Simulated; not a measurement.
# Sc2Tb2Ge2, a composed functional: a self-consistent calculation at fixed positions

Program: an electronic-structure code (development build), plane waves with its own PAW datasets. The cell is a known structure type with other elements put in, at an estimated volume. It was generated, and needn't be a real material.

## Input

Lengths are in Å, energies in eV and positions fractional. Keys for the starting density, mixing and convergence are left out.

```yaml
crystal:
  lattice:
    - [2.251279, 3.899324, 0.0]
    - [-2.251279, 3.899324, 0.0]
    - [0.0, 0.0, 7.521715]
  atoms:
    - { symbol: Sc, position: [0.3333, 0.3334, 0.7119] }
    - { symbol: Sc, position: [0.6666, 0.6667, 0.2119] }
    - { symbol: Tb, position: [0.0, 0.0, 0.0] }
    - { symbol: Tb, position: [0.0, 0.0, 0.5] }
    - { symbol: Ge, position: [0.3333, 0.3334, 0.2752] }
    - { symbol: Ge, position: [0.6666, 0.6667, 0.7752] }
kpoints:
  mp_grid: { grid: [5, 5, 3], shift: [0.0, 0.0, 0.0] }
magnetization:
  spin_polarized: false
scf:
  occupations: { method: fermi_dirac }
  lower_state_search: "off"
hamiltonian:
  pseudopotentials: { kind: paw }
  xc: { exchange: { b88: 0.72, rpbe: 0.28 }, correlation: pbe }
basis:
  ecutwfc: 420
```

## Result

- Free energy: -32819.3429 eV per cell, -5469.8905 eV per atom (its zero depends on the PAW datasets)
- Energy extrapolated to zero smearing: -32818.5604 eV per cell
- Valence electrons: 88
- k-points at the start of the run: 24
- Spin: not polarised

Electrons near each atom are the smooth valence density's integral over a sphere (radii in Å: Sc 1.40, Tb 1.40, Ge 1.40). The spheres may overlap, only waves up to 11 Å⁻¹ are summed, and the values aren't ionic charges.

| Atom | Electrons |
|---|---|
| Sc 1 | 9.74 |
| Sc 2 | 9.74 |
| Tb 3 | 16.98 |
| Tb 4 | 16.98 |
| Ge 5 | 13.14 |
| Ge 6 | 13.14 |

Long-wave Fourier components of the smooth valence density, as its integral over the cell times exp(-iG·r), in electrons:

| h k l | d, Å | Re | Im |
|---|---|---|---|
| 1 0 0 | 3.899 | 8.90 | -0.01 |
| 0 1 0 | 3.899 | 8.90 | 0.01 |
| 1 1 0 | 3.899 | 8.91 | 0.00 |
| 0 0 2 | 3.761 | -7.12 | -0.04 |
| 0 1 1 | 3.462 | -6.12 | 5.75 |
| 0 1 -1 | 3.462 | 6.12 | 5.75 |
| 1 0 1 | 3.462 | -6.12 | 5.75 |
| 1 0 -1 | 3.462 | 6.12 | 5.75 |
| 1 1 1 | 3.462 | 6.12 | -5.75 |
| 1 1 -1 | 3.462 | -6.12 | -5.75 |
| 0 1 2 | 2.707 | 35.2 | -0.18 |
| 0 1 -2 | 2.707 | 35.2 | 0.17 |
| 1 0 2 | 2.707 | 35.2 | -0.17 |
| 1 0 -2 | 2.707 | 35.2 | 0.18 |

This state isn't known to be the ground state.
